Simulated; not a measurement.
# YbS2Cs, a composed functional: a self-consistent calculation at fixed positions

Program: an electronic-structure code (development build), plane waves with its own PAW datasets. The cell is a known structure type with other elements put in, then strained and with its atoms displaced. It was generated, and needn't be a real material.

## Input

Lengths are in Å, energies in eV and positions fractional. Keys for the starting density, mixing and convergence are left out.

```yaml
crystal:
  lattice:
    - [1.879648, 3.379261, -0.026504]
    - [-1.941723, 3.4151, 0.015414]
    - [-0.058841, -2.276936, 7.369185]
  atoms:
    - { symbol: Yb, position: [0.49339, 0.465885, 0.466075] }
    - { symbol: S, position: [0.317396, 0.185346, 0.707661] }
    - { symbol: S, position: [0.713109, 0.794316, 0.313872] }
    - { symbol: Cs, position: [0.991912, 0.953756, 0.997845] }
kpoints:
  mp_grid: { grid: [6, 5, 3], shift: [0.5, 0.5, 0.5] }
magnetization:
  spin_polarized: false
scf:
  occupations: { method: fermi_dirac }
  lower_state_search: standard
hamiltonian:
  pseudopotentials: { kind: paw }
  xc: { exchange: r2scan, correlation: pbe }
basis:
  ecutwfc: 500
```

## Result

- Free energy: -21306.8595 eV per cell, -5326.7149 eV per atom (its zero depends on the PAW datasets)
- Energy extrapolated to zero smearing: -21306.7603 eV per cell
- Valence electrons: 45
- k-points at the start of the run: 45
- Spin: not polarised

Electrons near each atom are the smooth valence density's integral over a sphere (radii in Å: Yb 1.40, S 1.32, Cs 1.40). The spheres may overlap, only waves up to 11 Å⁻¹ are summed, and the values aren't ionic charges.

| Atom | Electrons |
|---|---|
| Yb 1 | 22.14 |
| S 2 | 5.39 |
| S 3 | 5.67 |
| Cs 4 | 6.80 |

Long-wave Fourier components of the smooth valence density, as its integral over the cell times exp(-iG·r), in electrons:

| h k l | d, Å | Re | Im |
|---|---|---|---|
| 0 0 1 | 7.364 | -17.8 | -4.28 |
| 0 0 2 | 3.682 | 15.1 | 8.40 |
| 1 1 -1 | 3.359 | -11.8 | 0.47 |
| 0 1 0 | 3.327 | -11.3 | -2.46 |
| 1 0 0 | 3.258 | -15.6 | -0.31 |
| 1 1 0 | 3.243 | 13.7 | 5.68 |
| 0 1 -1 | 3.196 | 14.2 | 0.18 |
| 1 0 -1 | 3.183 | 15.3 | -2.66 |
| 1 1 -2 | 2.898 | 22.5 | -1.38 |
| 0 1 1 | 2.891 | 21.2 | 7.38 |
| 1 0 1 | 2.810 | 22.6 | 3.32 |
| 1 1 1 | 2.688 | -9.96 | -6.26 |
| 1 0 -2 | 2.672 | -8.26 | 5.92 |
| 0 1 -2 | 2.651 | -11.3 | 4.02 |

This state isn't known to be the ground state.
